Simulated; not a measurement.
# Sb2O8K6, r2SCAN: a self-consistent calculation at fixed positions

Program: an electronic-structure code (development build), plane waves with its own PAW datasets. The cell matches entry 2012333 of the Crystallography Open Database, at 1.007 times its volume per atom.

## Input

Lengths are in Å, energies in eV and positions fractional. Keys for the starting density, mixing and convergence are left out.

```yaml
crystal:
  lattice:
    - [5.811209, 0.0, 0.0]
    - [0.0, 6.609347, 0.0]
    - [-1.803459, 0.0, 5.122908]
  atoms:
    - { symbol: Sb, position: [0.5, 0.86977, 0.25] }
    - { symbol: Sb, position: [0.5, 0.13023, 0.75] }
    - { symbol: O, position: [0.2733, 0.3322, 0.5407] }
    - { symbol: O, position: [0.7267, 0.3322, 0.9593] }
    - { symbol: O, position: [0.7267, 0.6678, 0.4593] }
    - { symbol: O, position: [0.2733, 0.6678, 0.0407] }
    - { symbol: O, position: [0.3045, 0.0986, 0.0005] }
    - { symbol: O, position: [0.6955, 0.0986, 0.4995] }
    - { symbol: O, position: [0.6955, 0.9014, 0.9995] }
    - { symbol: O, position: [0.3045, 0.9014, 0.5005] }
    - { symbol: K, position: [0.5, 0.3832, 0.25] }
    - { symbol: K, position: [0.5, 0.6168, 0.75] }
    - { symbol: K, position: [0.0, 0.1253, 0.25] }
    - { symbol: K, position: [0.0, 0.8747, 0.75] }
    - { symbol: K, position: [0.0, 0.6099, 0.25] }
    - { symbol: K, position: [0.0, 0.3901, 0.75] }
kpoints:
  mp_grid: { grid: [4, 3, 4], shift: [0.5, 0.0, 0.0] }
magnetization:
  spin_polarized: false
scf:
  occupations: { method: fermi_dirac }
  lower_state_search: "off"
hamiltonian:
  pseudopotentials: { kind: paw }
  xc: r2scan
basis:
  ecutwfc: 500
```

## Result

- Free energy: -26802.3886 eV per cell, -1675.1493 eV per atom (its zero depends on the PAW datasets)
- Energy extrapolated to zero smearing: -26802.3886 eV per cell
- Valence electrons: 132
- k-points at the start of the run: 16
- Spin: not polarised

Electrons near each atom are the smooth valence density's integral over a sphere (radii in Å: Sb 1.40, O 0.95, K 1.40). The spheres may overlap, only waves up to 11 Å⁻¹ are summed, and the values aren't ionic charges.

| Atom | Electrons |
|---|---|
| Sb 1 | 13.78 |
| Sb 2 | 13.78 |
| O 3 | 5.83 |
| O 4 | 5.83 |
| O 5 | 5.83 |
| O 6 | 5.83 |
| O 7 | 5.80 |
| O 8 | 5.80 |
| O 9 | 5.80 |
| O 10 | 5.80 |
| K 11 | 8.27 |
| K 12 | 8.27 |
| K 13 | 8.24 |
| K 14 | 8.24 |
| K 15 | 8.13 |
| K 16 | 8.13 |

Long-wave Fourier components of the smooth valence density, as its integral over the cell times exp(-iG·r), in electrons:

| h k l | d, Å | Re | Im |
|---|---|---|---|
| 0 1 0 | 6.609 | 12.4 | 0.00 |
| 1 0 0 | 5.481 | -20.7 | 0.00 |
| 1 1 0 | 4.219 | -10.1 | 0.00 |
| 1 -1 0 | 4.219 | -10.1 | 0.00 |
| 0 1 1 | 4.049 | 10.6 | 0.00 |
| 0 1 -1 | 4.049 | -10.6 | 0.00 |
| 1 1 -1 | 3.763 | 14.3 | 0.00 |
| 1 -1 -1 | 3.763 | -14.3 | 0.00 |
| 0 2 0 | 3.305 | -1.87 | 0.00 |
| 1 1 1 | 2.912 | -1.59 | 0.00 |
| 1 -1 1 | 2.912 | 1.59 | 0.00 |
| 1 2 0 | 2.830 | 1.29 | 0.00 |
| 1 -2 0 | 2.830 | 1.29 | 0.00 |
| 0 2 1 | 2.777 | 3.06 | 0.00 |

This state isn't known to be the ground state.
